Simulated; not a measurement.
# Sn4Co4Er4, r2SCAN: a self-consistent calculation at fixed positions

Program: an electronic-structure code (development build), plane waves with its own PAW datasets. The cell is strained, with displaced atoms. It was generated, and needn't be a real material.

## Input

Lengths are in Å, energies in eV and positions fractional. Keys for the starting density, mixing and convergence are left out.

```yaml
crystal:
  lattice:
    - [7.15573, -0.061612, 0.082724]
    - [-0.039004, 4.696157, 0.035612]
    - [0.086731, 0.058979, 7.287049]
  atoms:
    - { symbol: Sn, position: [0.751161, 0.1495, 0.672813] }
    - { symbol: Sn, position: [0.79096, 0.756972, 0.089055] }
    - { symbol: Sn, position: [0.267784, 0.192261, 0.89964] }
    - { symbol: Sn, position: [0.280955, 0.664826, 0.343581] }
    - { symbol: Co, position: [0.130124, 0.403928, 0.561156] }
    - { symbol: Co, position: [0.384798, 0.718012, 0.079182] }
    - { symbol: Co, position: [0.63409, 0.305821, 0.94871] }
    - { symbol: Co, position: [0.814152, 0.666802, 0.425095] }
    - { symbol: Er, position: [0.04975, 0.218759, 0.18949] }
    - { symbol: Er, position: [0.472435, 0.718573, 0.704151] }
    - { symbol: Er, position: [0.543069, 0.25817, 0.347449] }
    - { symbol: Er, position: [0.022077, 0.715097, 0.811146] }
kpoints:
  mp_grid: { grid: [3, 4, 3], shift: [0.5, 0.5, 0.5] }
magnetization:
  spin_polarized: false
scf:
  occupations: { method: fermi_dirac, width: 0.0594 }
  lower_state_search: standard
hamiltonian:
  pseudopotentials: { kind: paw }
  xc: r2scan
basis:
  ecutwfc: 500
```

## Result

- Free energy: -93063.0780 eV per cell, -7755.2565 eV per atom (its zero depends on the PAW datasets)
- Energy extrapolated to zero smearing: -93062.6922 eV per cell
- Valence electrons: 212
- k-points at the start of the run: 18
- Spin: not polarised

Electrons near each atom are the smooth valence density's integral over a sphere (radii in Å: Sn 1.40, Co 1.39, Er 1.40). The spheres may overlap, only waves up to 11 Å⁻¹ are summed, and the values aren't ionic charges.

| Atom | Electrons |
|---|---|
| Sn 1 | 12.53 |
| Sn 2 | 12.56 |
| Sn 3 | 12.55 |
| Sn 4 | 13.03 |
| Co 5 | 16.80 |
| Co 6 | 17.00 |
| Co 7 | 16.71 |
| Co 8 | 16.44 |
| Er 9 | 20.11 |
| Er 10 | 20.11 |
| Er 11 | 20.09 |
| Er 12 | 20.25 |

Long-wave Fourier components of the smooth valence density, as its integral over the cell times exp(-iG·r), in electrons:

| h k l | d, Å | Re | Im |
|---|---|---|---|
| 0 0 1 | 7.285 | 5.88 | 0.38 |
| 1 0 0 | 7.154 | -6.11 | -2.74 |
| 1 0 1 | 5.165 | -3.57 | -3.44 |
| 1 0 -1 | 5.045 | -2.58 | -5.07 |
| 0 1 0 | 4.695 | -27.6 | 6.02 |
| 0 1 1 | 3.975 | -0.91 | 2.14 |
| 1 -1 0 | 3.957 | -5.12 | 7.78 |
| 0 1 -1 | 3.918 | 30.3 | -0.07 |
| 1 1 0 | 3.895 | 3.01 | 7.99 |
| 0 0 2 | 3.642 | -7.85 | 6.24 |
| 2 0 0 | 3.577 | 11.7 | -10.1 |
| 1 -1 -1 | 3.477 | 6.84 | 2.26 |
| 1 -1 1 | 3.476 | 6.76 | -24.1 |
| 1 1 1 | 3.473 | 7.66 | -11.2 |

This state isn't known to be the ground state.
